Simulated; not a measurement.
# Tb4Sn2Se10, r2SCAN: a self-consistent calculation at fixed positions

Program: an electronic-structure code (development build), plane waves with its own PAW datasets. The cell is a known structure type with other elements put in, at an estimated volume. It was generated, and needn't be a real material.

## Input

Lengths are in Å, energies in eV and positions fractional. Keys for the starting density, mixing and convergence are left out.

```yaml
crystal:
  lattice:
    - [8.135558, 0.0, 0.0]
    - [0.0, 11.855966, 0.0]
    - [0.0, 0.0, 4.01201]
  atoms:
    - { symbol: Tb, position: [0.46598, 0.17285, 0.5] }
    - { symbol: Tb, position: [0.53402, 0.82715, 0.5] }
    - { symbol: Tb, position: [0.96598, 0.32715, 0.5] }
    - { symbol: Tb, position: [0.03402, 0.67285, 0.5] }
    - { symbol: Sn, position: [0.0, 0.0, 0.0] }
    - { symbol: Sn, position: [0.5, 0.5, 0.0] }
    - { symbol: Se, position: [0.82826, 0.09314, 0.5] }
    - { symbol: Se, position: [0.17174, 0.90686, 0.5] }
    - { symbol: Se, position: [0.32826, 0.40686, 0.5] }
    - { symbol: Se, position: [0.67174, 0.59314, 0.5] }
    - { symbol: Se, position: [0.17306, 0.1951, 0.0] }
    - { symbol: Se, position: [0.82694, 0.8049, 0.0] }
    - { symbol: Se, position: [0.67306, 0.3049, 0.0] }
    - { symbol: Se, position: [0.32694, 0.6951, 0.0] }
    - { symbol: Se, position: [0.5, 0.0, 0.0] }
    - { symbol: Se, position: [0.0, 0.5, 0.0] }
kpoints:
  mp_grid: { grid: [3, 2, 5], shift: [0.5, 0.0, 0.0] }
magnetization:
  spin_polarized: false
scf:
  occupations: { method: fermi_dirac }
  lower_state_search: standard
hamiltonian:
  pseudopotentials: { kind: paw }
  xc: r2scan
basis:
  ecutwfc: 500
```

## Result

- Free energy: -106687.0909 eV per cell, -6667.9432 eV per atom (its zero depends on the PAW datasets)
- Energy extrapolated to zero smearing: -106686.9521 eV per cell
- Valence electrons: 264
- k-points at the start of the run: 12
- Spin: not polarised

Electrons near each atom are the smooth valence density's integral over a sphere (radii in Å: Tb 1.40, Sn 1.40, Se 1.40). The spheres may overlap, only waves up to 11 Å⁻¹ are summed, and the values aren't ionic charges.

| Atom | Electrons |
|---|---|
| Tb 1 | 16.68 |
| Tb 2 | 16.68 |
| Tb 3 | 16.68 |
| Tb 4 | 16.68 |
| Sn 5 | 12.21 |
| Sn 6 | 12.21 |
| Se 7 | 15.07 |
| Se 8 | 15.07 |
| Se 9 | 15.07 |
| Se 10 | 15.07 |
| Se 11 | 15.08 |
| Se 12 | 15.08 |
| Se 13 | 15.08 |
| Se 14 | 15.08 |
| Se 15 | 15.15 |
| Se 16 | 15.15 |

Long-wave Fourier components of the smooth valence density, as its integral over the cell times exp(-iG·r), in electrons:

| h k l | d, Å | Re | Im |
|---|---|---|---|
| 1 1 0 | 6.708 | -3.12 | 0.00 |
| 1 -1 0 | 6.708 | -3.12 | 0.00 |
| 0 2 0 | 5.928 | -6.25 | 0.00 |
| 1 2 0 | 4.791 | 2.97 | 0.00 |
| 1 -2 0 | 4.791 | -2.97 | 0.00 |
| 2 0 0 | 4.068 | 39.0 | 0.00 |
| 0 0 1 | 4.012 | -9.98 | 0.00 |
| 2 1 0 | 3.848 | 3.95 | 0.00 |
| 2 -1 0 | 3.848 | -3.95 | 0.00 |
| 1 3 0 | 3.555 | 20.8 | 0.00 |
| 1 -3 0 | 3.555 | 20.8 | 0.00 |
| 1 1 1 | 3.443 | 6.01 | 0.00 |
| 1 1 -1 | 3.443 | 6.01 | 0.00 |
| 1 -1 1 | 3.443 | 6.01 | 0.00 |

This state isn't known to be the ground state.
